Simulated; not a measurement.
# Ba2F12Cr2, a composed functional: a self-consistent calculation at fixed positions

Program: an electronic-structure code (development build), plane waves with its own PAW datasets. The cell matches entry 1525278 of the Crystallography Open Database, at 1.018 times its volume per atom.

## Input

Lengths are in Å, energies in eV and positions fractional. Keys for the starting density, mixing and convergence are left out.

```yaml
crystal:
  lattice:
    - [0.0, 4.25662512, 4.78702056]
    - [-3.6863479, -2.12831256, 4.78702056]
    - [3.6863479, -2.12831256, 4.78702056]
  atoms:
    - { symbol: Ba, position: [0.25, 0.25, 0.25] }
    - { symbol: Ba, position: [0.75, 0.75, 0.75] }
    - { symbol: F, position: [0.4485, 0.4485, 0.8115] }
    - { symbol: F, position: [0.9485, 0.9485, 0.3115] }
    - { symbol: F, position: [0.3115, 0.9485, 0.9485] }
    - { symbol: F, position: [0.8115, 0.4485, 0.4485] }
    - { symbol: F, position: [0.4485, 0.8115, 0.4485] }
    - { symbol: F, position: [0.9485, 0.3115, 0.9485] }
    - { symbol: F, position: [0.0515, 0.0515, 0.6885] }
    - { symbol: F, position: [0.5515, 0.5515, 0.1885] }
    - { symbol: F, position: [0.0515, 0.6885, 0.0515] }
    - { symbol: F, position: [0.5515, 0.1885, 0.5515] }
    - { symbol: F, position: [0.1885, 0.5515, 0.5515] }
    - { symbol: F, position: [0.6885, 0.0515, 0.0515] }
    - { symbol: Cr, position: [0.0, 0.0, 0.0] }
    - { symbol: Cr, position: [0.5, 0.5, 0.5] }
kpoints:
  mp_grid: { grid: [3, 3, 3], shift: [0.0, 0.0, 0.0] }
magnetization:
  spin_polarized: true
scf:
  occupations: { method: fermi_dirac }
hamiltonian:
  pseudopotentials: { kind: paw }
  xc:
    exchange: { pbe: { weight: 1.0, kappa: 0.637, mu: 0.1945 } }
    correlation: { lda: 1.0 }
basis:
  ecutwfc: 420
```

## Result

- Free energy: -28547.6128 eV per cell, -1784.2258 eV per atom (its zero depends on the PAW datasets)
- Energy extrapolated to zero smearing: -28547.4568 eV per cell
- Valence electrons: 132
- k-points at the start of the run: 6
- Spin: collinear
- Total spin moment of the cell: about 4.0 μB

Electrons near each atom are the smooth valence density's integral over a sphere (radii in Å: Ba 1.40, F 0.96, Cr 1.40). The spheres may overlap, only waves up to 11 Å⁻¹ are summed, and the values aren't ionic charges. The spin moments are the program's own, from other spheres that don't overlap.

| Atom | Electrons | Spin moment, μB |
|---|---|---|
| Ba 1 | 7.31 | 0.00 |
| Ba 2 | 7.31 | 0.00 |
| F 3 | 6.72 | 0.01 |
| F 4 | 6.72 | 0.01 |
| F 5 | 6.72 | 0.01 |
| F 6 | 6.72 | 0.01 |
| F 7 | 6.72 | 0.01 |
| F 8 | 6.72 | 0.01 |
| F 9 | 6.72 | 0.01 |
| F 10 | 6.72 | 0.01 |
| F 11 | 6.72 | 0.01 |
| F 12 | 6.72 | 0.01 |
| F 13 | 6.72 | 0.01 |
| F 14 | 6.72 | 0.01 |
| Cr 15 | 15.06 | 1.60 |
| Cr 16 | 15.06 | 1.60 |

Long-wave Fourier components of the smooth valence density, as its integral over the cell times exp(-iG·r), in electrons:

| h k l | d, Å | Re | Im |
|---|---|---|---|
| 0 1 1 | 4.771 | 27.7 | 0.00 |
| 1 0 1 | 4.771 | 27.7 | 0.00 |
| 1 1 0 | 4.771 | 27.7 | 0.00 |
| 0 1 -1 | 3.686 | 22.4 | 0.00 |
| 1 -1 0 | 3.686 | 22.4 | 0.00 |
| 1 0 -1 | 3.686 | 22.4 | 0.00 |
| 1 1 2 | 3.130 | 28.6 | 0.00 |
| 1 2 1 | 3.130 | 28.6 | 0.00 |
| 2 1 1 | 3.130 | 28.6 | 0.00 |
| 0 0 2 | 2.917 | 30.3 | 0.00 |
| 0 2 0 | 2.917 | 30.3 | 0.00 |
| 2 0 0 | 2.917 | 30.3 | 0.00 |
| 2 2 2 | 2.393 | -37.9 | 0.00 |
| 0 2 2 | 2.386 | -12.7 | 0.00 |

This state isn't known to be the ground state.
